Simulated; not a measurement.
# OCH2, HSE06: a self-consistent calculation at fixed positions

Program: an electronic-structure code (development build), plane waves with its own PAW datasets. The system is an isolated atom, molecule or cluster in a periodic box.

## Input

Lengths are in Å, energies in eV and positions fractional. Keys for the starting density, mixing and convergence are left out.

```yaml
crystal:
  lattice:
    - [11.22912, 0.0, 0.0]
    - [0.0, 11.244656, 0.0]
    - [0.0, 0.0, 10.567585]
  atoms:
    - { symbol: O, position: [0.478136805, 0.566352696, 0.443159006], spin: 1.0 }
    - { symbol: C, position: [0.49594867, 0.45709101, 0.496624188], spin: 1.0 }
    - { symbol: H, position: [0.574518926, 0.462529917, 0.536475958] }
    - { symbol: H, position: [0.425481074, 0.433647304, 0.556840994] }
kpoints:
  mp_grid: { grid: [1, 1, 1], shift: [0, 0, 0] }
magnetization:
  spin_polarized: true
scf:
  occupations: { method: fermi_dirac, width: 0.0125 }
hamiltonian:
  pseudopotentials: { kind: paw }
  xc: hse06
basis:
  ecutwfc: 420
```

## Result

- Free energy: -846.5437 eV per cell, -211.6359 eV per atom (its zero depends on the PAW datasets)
- Valence electrons: 12
- k-points at the start of the run: 1
- Spin: collinear, with every site's spin moment under 0.01 μB

Electrons near each atom are the smooth valence density's integral over a sphere (radii in Å: O 0.95, C 1.06, H 0.66). The spheres may overlap, only waves up to 11 Å⁻¹ are summed, and the values aren't ionic charges.

| Atom | Electrons |
|---|---|
| O 1 | 5.65 |
| C 2 | 4.62 |
| H 3 | 1.03 |
| H 4 | 0.92 |

Long-wave Fourier components of the smooth valence density, as its integral over the cell times exp(-iG·r), in electrons:

| h k l | d, Å | Re | Im |
|---|---|---|---|
| 0 1 0 | 11.245 | -10.8 | 0.95 |
| 1 0 0 | 11.229 | -11.4 | -0.94 |
| 0 0 1 | 10.568 | -11.1 | -1.73 |
| 1 1 0 | 7.946 | 10.5 | -0.15 |
| 1 -1 0 | 7.946 | 10.0 | 1.78 |
| 0 1 1 | 7.701 | 11.1 | 0.73 |
| 0 1 -1 | 7.701 | 9.04 | -2.34 |
| 1 0 1 | 7.696 | 10.3 | 2.54 |
| 1 0 -1 | 7.696 | 10.8 | -0.86 |
| 1 1 1 | 6.351 | -10.5 | -1.56 |
| 1 1 -1 | 6.351 | -9.01 | 1.74 |
| 1 -1 1 | 6.351 | -8.11 | -2.92 |
| 1 -1 -1 | 6.351 | -10.5 | -0.19 |
| 0 2 0 | 5.622 | 7.86 | -1.56 |

This state isn't known to be the ground state.
